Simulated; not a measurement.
# YPd2Si2, PBE0: a self-consistent calculation at fixed positions

Program: an electronic-structure code (development build), plane waves with its own PAW datasets. The cell is strained, with displaced atoms. It was generated, and needn't be a real material.

## Input

Lengths are in Å, energies in eV and positions fractional. Keys for the starting density, mixing and convergence are left out.

```yaml
crystal:
  lattice:
    - [0.001769, 4.217477, 0.000652]
    - [4.210677, 0.001769, 0.00049]
    - [2.105639, 2.108845, -5.026683]
  atoms:
    - { symbol: "Y", position: [0.013962, 0.944541, 0.020925], spin: 0.0 }
    - { symbol: Pd, position: [0.794515, 0.206468, 0.504471], spin: 1.0 }
    - { symbol: Pd, position: [0.292437, 0.832985, 0.510501], spin: 1.0 }
    - { symbol: Si, position: [0.391187, 0.349498, 0.224529], spin: 0.0 }
    - { symbol: Si, position: [0.614668, 0.661378, 0.71127], spin: 0.0 }
kpoints:
  mp_grid: { grid: [3, 3, 2], shift: [0, 0, 0] }
magnetization:
  spin_polarized: true
scf:
  occupations: { method: gaussian, width: 0.2187 }
  lower_state_search: full
hamiltonian:
  pseudopotentials: { kind: paw }
  xc: pbe0
basis:
  ecutwfc: 420
```

## Result

- Free energy: -19076.1350 eV per cell, -3815.2270 eV per atom (its zero depends on the PAW datasets)
- Energy extrapolated to zero smearing: -19076.1343 eV per cell
- Valence electrons: 55
- Spin: collinear
- Total spin moment of the cell: about 0.3 μB

Electrons near each atom are the smooth valence density's integral over a sphere (radii in Å: Y 1.40, Pd 1.40, Si 1.40). The spheres may overlap, only waves up to 11 Å⁻¹ are summed, and the values aren't ionic charges. The spin moments are the program's own, from other spheres that don't overlap.

| Atom | Electrons | Spin moment, μB |
|---|---|---|
| Y 1 | 8.74 | 0.06 |
| Pd 2 | 17.76 | 0.04 |
| Pd 3 | 17.93 | 0.04 |
| Si 4 | 3.76 | 0.01 |
| Si 5 | 4.18 | 0.01 |

Long-wave Fourier components of the smooth valence density, as its integral over the cell times exp(-iG·r), in electrons:

| h k l | d, Å | Re | Im |
|---|---|---|---|
| 0 0 1 | 5.027 | -22.8 | 0.34 |
| 1 0 0 | 3.890 | 3.95 | -0.59 |
| 1 0 1 | 3.889 | 4.60 | -2.00 |
| 0 1 0 | 3.884 | 14.8 | 1.03 |
| 0 1 1 | 3.884 | -7.50 | 2.89 |
| 1 1 1 | 2.981 | -12.1 | 10.2 |
| 1 -1 0 | 2.978 | -14.5 | 1.11 |
| 1 0 -1 | 2.624 | 4.73 | 0.17 |
| 1 0 2 | 2.623 | 4.43 | -0.83 |
| 0 1 -1 | 2.623 | -2.72 | 2.37 |
| 0 1 2 | 2.622 | 13.6 | -1.20 |
| 1 1 0 | 2.565 | 21.2 | -6.16 |
| 1 1 2 | 2.564 | 20.4 | -8.69 |
| 1 -1 -1 | 2.563 | 22.6 | -3.24 |

This state isn't known to be the ground state.
